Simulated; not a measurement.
# CrS2Li, PBE0: a self-consistent calculation at fixed positions

Program: an electronic-structure code (development build), plane waves with its own PAW datasets. The cell is strained, with displaced atoms. It was generated, and needn't be a real material.

## Input

Lengths are in Å, energies in eV and positions fractional. Keys for the starting density, mixing and convergence are left out.

```yaml
crystal:
  lattice:
    - [1.719658, 2.979371, -0.007779]
    - [-1.726226, 2.983163, -0.007103]
    - [-0.001178, -0.014966, 6.007]
  atoms:
    - { symbol: Cr, position: [0.961328, 0.027528, 0.003895], spin: 3.0 }
    - { symbol: S, position: [0.323901, 0.347563, 0.223721] }
    - { symbol: S, position: [0.628011, 0.693922, 0.768148] }
    - { symbol: Li, position: [0.982083, 0.960129, 0.462887] }
kpoints:
  mp_grid: { grid: [6, 6, 3], shift: [0, 0, 0] }
magnetization:
  spin_polarized: true
scf:
  occupations: { method: fermi_dirac }
hamiltonian:
  pseudopotentials: { kind: paw }
  xc: pbe0
basis:
  ecutwfc: 420
```

## Result

- Free energy: -5392.0347 eV per cell, -1348.0087 eV per atom (its zero depends on the PAW datasets)
- Energy extrapolated to zero smearing: -5392.0347 eV per cell
- Valence electrons: 29
- k-points at the start of the run: 56
- Spin: collinear
- Total spin moment of the cell: about 3.0 μB

Electrons near each atom are the smooth valence density's integral over a sphere (radii in Å: Cr 1.40, S 1.32, Li 1.40). The spheres may overlap, only waves up to 11 Å⁻¹ are summed, and the values aren't ionic charges. The spin moments are the program's own, from other spheres that don't overlap.

| Atom | Electrons | Spin moment, μB |
|---|---|---|
| Cr 1 | 13.39 | 2.77 |
| S 2 | 5.56 | -0.05 |
| S 3 | 5.44 | -0.08 |
| Li 4 | 2.89 | 0.00 |

Long-wave Fourier components of the smooth valence density, as the integral over the cell of the density times exp(-iG·r), in electrons:

| h k l | d, Å | Re | Im |
|---|---|---|---|
| 0 0 1 | 6.007 | 11.3 | -0.83 |
| 0 0 2 | 3.003 | 5.80 | 0.14 |
| 0 1 0 | 2.986 | 8.49 | -0.83 |
| 1 1 0 | 2.981 | 8.57 | 1.29 |
| 1 0 0 | 2.981 | 7.81 | 1.96 |
| 0 1 -1 | 2.676 | 10.2 | -1.85 |
| 1 1 -1 | 2.676 | 2.80 | 0.61 |
| 1 0 -1 | 2.673 | 9.62 | 2.88 |
| 0 1 1 | 2.672 | 2.92 | -2.09 |
| 1 0 1 | 2.667 | 3.04 | 0.63 |
| 1 1 1 | 2.665 | 10.6 | -0.46 |
| 1 1 -2 | 2.121 | 8.85 | 0.64 |
| 0 1 -2 | 2.120 | 9.87 | -1.43 |
| 1 0 -2 | 2.119 | 9.71 | 1.66 |

This state isn't known to be the ground state. A hybrid can settle in a wrong state on a partly filled d or f shell, so these values are doubtful.
